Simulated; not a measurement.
# W, a composed functional: a self-consistent calculation at fixed positions

Program: an electronic-structure code (development build), plane waves with its own PAW datasets. The cell matches entry 9006520 of the Crystallography Open Database, at 1.043 times its volume per atom.

## Input

Lengths are in Å, energies in eV and positions fractional. Keys for the starting density, mixing and convergence are left out.

```yaml
crystal:
  lattice:
    - [-1.61989834, 1.61989834, 1.61989834]
    - [1.61989834, -1.61989834, 1.61989834]
    - [1.61989834, 1.61989834, -1.61989834]
  atoms:
    - { symbol: W, position: [0.0, 0.0, 0.0] }
kpoints:
  mp_grid: { grid: [8, 8, 8], shift: [0.0, 0.0, 0.0] }
magnetization:
  spin_polarized: false
scf:
  occupations: { method: fermi_dirac }
  lower_state_search: "off"
hamiltonian:
  pseudopotentials: { kind: paw }
  xc:
    exchange: { pbe: { weight: 1.0, kappa: 1.104, mu: 0.2208 } }
    correlation: pbe
basis:
  ecutwfc: 420
```

## Result

- Free energy: -10393.6198 eV per cell, -10393.6198 eV per atom (its zero depends on the PAW datasets)
- Energy extrapolated to zero smearing: -10393.6153 eV per cell
- Valence electrons: 14
- k-points at the start of the run: 29
- Spin: not polarised

Electrons near each atom are the smooth valence density's integral over a sphere (radii in Å: W 1.40). The spheres may overlap, only waves up to 11 Å⁻¹ are summed, and the values aren't ionic charges.

| Atom | Electrons |
|---|---|
| W 1 | 12.47 |

Long-wave Fourier components of the smooth valence density, as its integral over the cell times exp(-iG·r), in electrons:

| h k l | d, Å | Re | Im |
|---|---|---|---|
| 0 0 1 | 2.291 | 4.96 | 0.00 |
| 0 1 0 | 2.291 | 4.96 | 0.00 |
| 0 1 -1 | 2.291 | 4.96 | 0.00 |
| 1 0 0 | 2.291 | 4.96 | 0.00 |
| 1 0 -1 | 2.291 | 4.96 | 0.00 |
| 1 -1 0 | 2.291 | 4.96 | 0.00 |
| 1 1 -1 | 1.620 | 2.29 | 0.00 |
| 1 -1 1 | 1.620 | 2.29 | 0.00 |
| 1 -1 -1 | 1.620 | 2.29 | 0.00 |
| 0 1 1 | 1.323 | 1.14 | 0.00 |
| 0 1 -2 | 1.323 | 1.14 | 0.00 |
| 0 2 -1 | 1.323 | 1.14 | 0.00 |
| 1 0 1 | 1.323 | 1.14 | 0.00 |
| 1 0 -2 | 1.323 | 1.14 | 0.00 |

This state isn't known to be the ground state.
